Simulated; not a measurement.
# Ir2LiO6Ag3, a composed functional: a self-consistent calculation at fixed positions

Program: an electronic-structure code (development build), plane waves with its own PAW datasets. The cell is a known structure type with other elements put in, at an estimated volume. It was generated, and needn't be a real material.

## Input

Lengths are in Å, energies in eV and positions fractional. Keys for the starting density, mixing and convergence are left out.

```yaml
crystal:
  lattice:
    - [2.601416, 4.497858, 0.0]
    - [2.601416, -4.497858, 0.0]
    - [1.760076, 0.0, -6.254978]
  atoms:
    - { symbol: Ir, position: [0.3337, 0.6663, 0.0] }
    - { symbol: Ir, position: [0.6663, 0.3337, 0.0] }
    - { symbol: Li, position: [0.0, 0.0, 0.0] }
    - { symbol: O, position: [0.39, 0.39, 0.848] }
    - { symbol: O, position: [0.61, 0.61, 0.152] }
    - { symbol: O, position: [0.7214, 0.0746, 0.836] }
    - { symbol: O, position: [0.9254, 0.2786, 0.164] }
    - { symbol: O, position: [0.2786, 0.9254, 0.164] }
    - { symbol: O, position: [0.0746, 0.7214, 0.836] }
    - { symbol: Ag, position: [0.8234, 0.1766, 0.5] }
    - { symbol: Ag, position: [0.1766, 0.8234, 0.5] }
    - { symbol: Ag, position: [0.5, 0.5, 0.5] }
kpoints:
  mp_grid: { grid: [4, 4, 3], shift: [0.0, 0.0, 0.0] }
magnetization:
  spin_polarized: false
scf:
  occupations: { method: fermi_dirac }
  lower_state_search: "off"
hamiltonian:
  pseudopotentials: { kind: paw }
  xc: { exchange: r2scan, correlation: pbesol }
basis:
  ecutwfc: 500
```

## Result

- Free energy: -50380.4809 eV per cell, -4198.3734 eV per atom (its zero depends on the PAW datasets)
- Energy extrapolated to zero smearing: -50380.3327 eV per cell
- Valence electrons: 130
- k-points at the start of the run: 17
- Spin: not polarised

Electrons near each atom are the smooth valence density's integral over a sphere (radii in Å: Ir 1.40, Li 1.40, O 0.95, Ag 1.40). The spheres may overlap, only waves up to 11 Å⁻¹ are summed, and the values aren't ionic charges.

| Atom | Electrons |
|---|---|
| Ir 1 | 16.70 |
| Ir 2 | 16.70 |
| Li 3 | 3.71 |
| O 4 | 5.80 |
| O 5 | 5.80 |
| O 6 | 5.78 |
| O 7 | 5.78 |
| O 8 | 5.78 |
| O 9 | 5.78 |
| Ag 10 | 18.12 |
| Ag 11 | 18.12 |
| Ag 12 | 18.03 |

Long-wave Fourier components of the smooth valence density, as its integral over the cell times exp(-iG·r), in electrons:

| h k l | d, Å | Re | Im |
|---|---|---|---|
| 0 0 1 | 6.255 | -1.10 | 0.00 |
| 1 -1 0 | 4.498 | -16.0 | 0.00 |
| 0 1 0 | 4.376 | -12.8 | 0.00 |
| 1 0 0 | 4.376 | -12.8 | 0.00 |
| 0 1 1 | 4.066 | -8.56 | 0.00 |
| 1 0 1 | 4.066 | -8.56 | 0.00 |
| 1 -1 1 | 3.652 | -6.71 | 0.00 |
| 1 -1 -1 | 3.652 | -6.71 | 0.00 |
| 0 1 -1 | 3.243 | -8.39 | 0.00 |
| 1 0 -1 | 3.243 | -8.39 | 0.00 |
| 0 0 2 | 3.127 | 49.6 | 0.00 |
| 0 1 2 | 2.888 | -8.53 | 0.00 |
| 1 0 2 | 2.888 | -8.53 | 0.00 |
| 1 1 1 | 2.578 | -31.2 | 0.00 |

This state isn't known to be the ground state.
